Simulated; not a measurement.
# BrI2NLi6, PBE: a self-consistent calculation at fixed positions

Program: an electronic-structure code (development build), plane waves with its own PAW datasets. The cell is strained, with displaced atoms. It was generated, and needn't be a real material.

## Input

Lengths are in Å, energies in eV and positions fractional. Keys for the starting density, mixing and convergence are left out.

```yaml
crystal:
  lattice:
    - [-0.000511, 4.60298, 4.603673]
    - [4.610157, -0.004269, 4.607431]
    - [4.608879, 4.60546, -0.002991]
  atoms:
    - { symbol: Br, position: [0.035066, 0.015586, 0.002807] }
    - { symbol: I, position: [0.7679, 0.73386, 0.74824] }
    - { symbol: I, position: [0.266861, 0.247139, 0.228358] }
    - { symbol: "N", position: [0.512691, 0.506438, 0.470097] }
    - { symbol: Li, position: [0.661803, 0.32456, 0.707627] }
    - { symbol: Li, position: [0.700209, 0.298363, 0.338097] }
    - { symbol: Li, position: [0.277355, 0.671753, 0.342129] }
    - { symbol: Li, position: [0.321214, 0.662864, 0.71614] }
    - { symbol: Li, position: [0.706597, 0.674203, 0.304526] }
    - { symbol: Li, position: [0.343095, 0.321302, 0.664124] }
kpoints:
  mp_grid: { grid: [4, 4, 4], shift: [0.0, 0.5, 0.5] }
magnetization:
  spin_polarized: false
scf:
  occupations: { method: gaussian, width: 0.0431 }
  lower_state_search: "off"
hamiltonian:
  pseudopotentials: { kind: paw }
  xc: pbe
basis:
  ecutwfc: 420
```

## Result

- Free energy: -19428.6289 eV per cell, -1942.8629 eV per atom (its zero depends on the PAW datasets)
- Energy extrapolated to zero smearing: -19428.6289 eV per cell
- Valence electrons: 64
- k-points at the start of the run: 32
- Spin: not polarised

Electrons near each atom are the smooth valence density's integral over a sphere (radii in Å: Br 1.40, I 1.40, N 1.02, Li 1.40). The spheres may overlap, only waves up to 11 Å⁻¹ are summed, and the values aren't ionic charges.

| Atom | Electrons |
|---|---|
| Br 1 | 6.09 |
| I 2 | 15.11 |
| I 3 | 15.12 |
| N 4 | 5.14 |
| Li 5 | 3.24 |
| Li 6 | 3.89 |
| Li 7 | 3.47 |
| Li 8 | 3.05 |
| Li 9 | 3.53 |
| Li 10 | 3.80 |

Long-wave Fourier components of the smooth valence density, as its integral over the cell times exp(-iG·r), in electrons:

| h k l | d, Å | Re | Im |
|---|---|---|---|
| 0 1 0 | 5.324 | -7.03 | -0.70 |
| 0 0 1 | 5.322 | -3.38 | -0.50 |
| 1 0 0 | 5.318 | -4.94 | -0.71 |
| 1 1 1 | 5.317 | -5.98 | -1.93 |
| 0 1 1 | 4.610 | -11.1 | -3.42 |
| 1 1 0 | 4.607 | -11.3 | 0.79 |
| 1 0 1 | 4.606 | -11.5 | -1.13 |
| 0 1 -1 | 3.260 | 27.9 | -0.57 |
| 1 -1 0 | 3.259 | 27.5 | -4.84 |
| 1 2 1 | 3.259 | 27.7 | 0.80 |
| 1 0 -1 | 3.258 | 27.0 | -4.06 |
| 1 1 2 | 3.258 | 27.1 | 3.23 |
| 2 1 1 | 3.255 | 27.0 | -4.59 |
| 0 2 1 | 2.780 | -0.77 | -0.54 |

This state isn't known to be the ground state.
